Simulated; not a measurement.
# Ga4Ca2Al4, a composed functional: a self-consistent calculation at fixed positions

Program: an electronic-structure code (development build), plane waves with its own PAW datasets. The cell is a slab in vacuum. It was generated, and needn't be a real material.

## Input

Lengths are in Å, energies in eV and positions fractional. Keys for the starting density, mixing and convergence are left out.

```yaml
crystal:
  lattice:
    - [4.410392, 0.0, 0.0]
    - [0.006684, 4.422741, 0.0]
    - [0.0, 0.0, 22.559211]
  atoms:
    - { symbol: Ga, position: [0.820273, 0.814109, 0.217576] }
    - { symbol: Ga, position: [0.340328, 0.317655, 0.468717] }
    - { symbol: Ga, position: [0.81456, 0.81066, 0.10239] }
    - { symbol: Ga, position: [0.327568, 0.309253, 0.355073] }
    - { symbol: Ca, position: [0.31861, 0.323362, 0.160074] }
    - { symbol: Ca, position: [0.832053, 0.818655, 0.412081] }
    - { symbol: Al, position: [0.818396, 0.320004, 0.034907] }
    - { symbol: Al, position: [0.320964, 0.82005, 0.288178] }
    - { symbol: Al, position: [0.319223, 0.820325, 0.032811] }
    - { symbol: Al, position: [0.820416, 0.323416, 0.286069] }
kpoints:
  mp_grid: { grid: [4, 4, 1], shift: [0.5, 0.0, 0.0] }
magnetization:
  spin_polarized: false
scf:
  occupations: { method: gaussian, width: 0.1481 }
  lower_state_search: "off"
hamiltonian:
  pseudopotentials: { kind: paw }
  xc:
    exchange: { pbe: { weight: 1.0, kappa: 0.467, mu: 0.1335 } }
    correlation: pbesol
basis:
  ecutwfc: 420
```

## Result

- Free energy: -20667.2504 eV per cell, -2066.7250 eV per atom (its zero depends on the PAW datasets)
- Energy extrapolated to zero smearing: -20667.2142 eV per cell
- Valence electrons: 84
- k-points at the start of the run: 8
- Spin: not polarised

Electrons near each atom are the smooth valence density's integral over a sphere (radii in Å: Ga 1.40, Ca 1.40, Al 1.40). The spheres may overlap, only waves up to 11 Å⁻¹ are summed, and the values aren't ionic charges.

| Atom | Electrons |
|---|---|
| Ga 1 | 12.08 |
| Ga 2 | 11.72 |
| Ga 3 | 12.07 |
| Ga 4 | 12.13 |
| Ca 5 | 8.36 |
| Ca 6 | 8.35 |
| Al 7 | 1.77 |
| Al 8 | 1.94 |
| Al 9 | 1.76 |
| Al 10 | 1.94 |

Long-wave Fourier components of the smooth valence density, as its integral over the cell times exp(-iG·r), in electrons:

| h k l | d, Å | Re | Im |
|---|---|---|---|
| 0 0 1 | 22.559 | -6.39 | -53.4 |
| 0 0 2 | 11.280 | 0.74 | 0.03 |
| 0 0 3 | 7.520 | -11.4 | -22.0 |
| 0 0 4 | 5.640 | -9.16 | 11.6 |
| 0 0 5 | 4.512 | 1.97 | -2.47 |
| 0 1 0 | 4.423 | -0.38 | 0.10 |
| 1 0 0 | 4.410 | -1.45 | 0.76 |
| 0 1 1 | 4.340 | 10.4 | 15.3 |
| 0 1 -1 | 4.340 | 2.73 | 18.2 |
| 1 0 1 | 4.328 | 12.4 | 14.5 |
| 1 0 -1 | 4.328 | 4.48 | 17.0 |
| 0 1 2 | 4.117 | 12.1 | -12.5 |
| 0 1 -2 | 4.117 | -18.3 | -1.73 |
| 1 0 2 | 4.108 | 10.2 | -13.6 |

This state isn't known to be the ground state.
